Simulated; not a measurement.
# Zn2CuAu, PBE: a self-consistent calculation at fixed positions

Program: an electronic-structure code (development build), plane waves with its own PAW datasets. The cell is a known structure type with other elements put in, at an estimated volume. It was generated, and needn't be a real material.

## Input

Lengths are in Å, energies in eV and positions fractional. Keys for the starting density, mixing and convergence are left out.

```yaml
crystal:
  lattice:
    - [0.0, 3.009615, 3.009615]
    - [3.009615, 0.0, 3.009615]
    - [3.009615, 3.009615, 0.0]
  atoms:
    - { symbol: Zn, position: [0.25, 0.25, 0.25] }
    - { symbol: Zn, position: [0.75, 0.75, 0.75] }
    - { symbol: Cu, position: [0.0, 0.0, 0.0] }
    - { symbol: Au, position: [0.5, 0.5, 0.5] }
kpoints:
  mp_grid: { grid: [5, 5, 5], shift: [0.0, 0.0, 0.0] }
magnetization:
  spin_polarized: false
scf:
  occupations: { method: fermi_dirac, width: 0.0509 }
  lower_state_search: "off"
hamiltonian:
  pseudopotentials: { kind: paw }
  xc: pbe
basis:
  ecutwfc: 420
```

## Result

- Free energy: -26412.9845 eV per cell, -6603.2461 eV per atom (its zero depends on the PAW datasets)
- Energy extrapolated to zero smearing: -26412.9757 eV per cell
- Valence electrons: 62
- k-points at the start of the run: 10
- Spin: not polarised

Electrons near each atom are the smooth valence density's integral over a sphere (radii in Å: Zn 1.40, Cu 1.40, Au 1.40). The spheres may overlap, only waves up to 11 Å⁻¹ are summed, and the values aren't ionic charges.

| Atom | Electrons |
|---|---|
| Zn 1 | 11.61 |
| Zn 2 | 11.61 |
| Cu 3 | 18.70 |
| Au 4 | 18.15 |

Long-wave Fourier components of the smooth valence density, as its integral over the cell times exp(-iG·r), in electrons:

| h k l | d, Å | Re | Im |
|---|---|---|---|
| 0 0 1 | 3.475 | 2.34 | 0.00 |
| 0 1 0 | 3.475 | 2.34 | 0.00 |
| 1 0 0 | 3.475 | 2.34 | 0.00 |
| 1 1 1 | 3.475 | 2.34 | 0.00 |
| 0 1 1 | 3.010 | 9.43 | 0.00 |
| 1 0 1 | 3.010 | 9.43 | 0.00 |
| 1 1 0 | 3.010 | 9.43 | 0.00 |
| 0 1 -1 | 2.128 | 33.0 | 0.00 |
| 1 0 -1 | 2.128 | 33.0 | 0.00 |
| 1 1 2 | 2.128 | 33.0 | 0.00 |
| 1 2 1 | 2.128 | 33.0 | 0.00 |
| 1 -1 0 | 2.128 | 33.0 | 0.00 |
| 2 1 1 | 2.128 | 33.0 | 0.00 |
| 1 1 -1 | 1.815 | 4.62 | 0.00 |

This state isn't known to be the ground state.
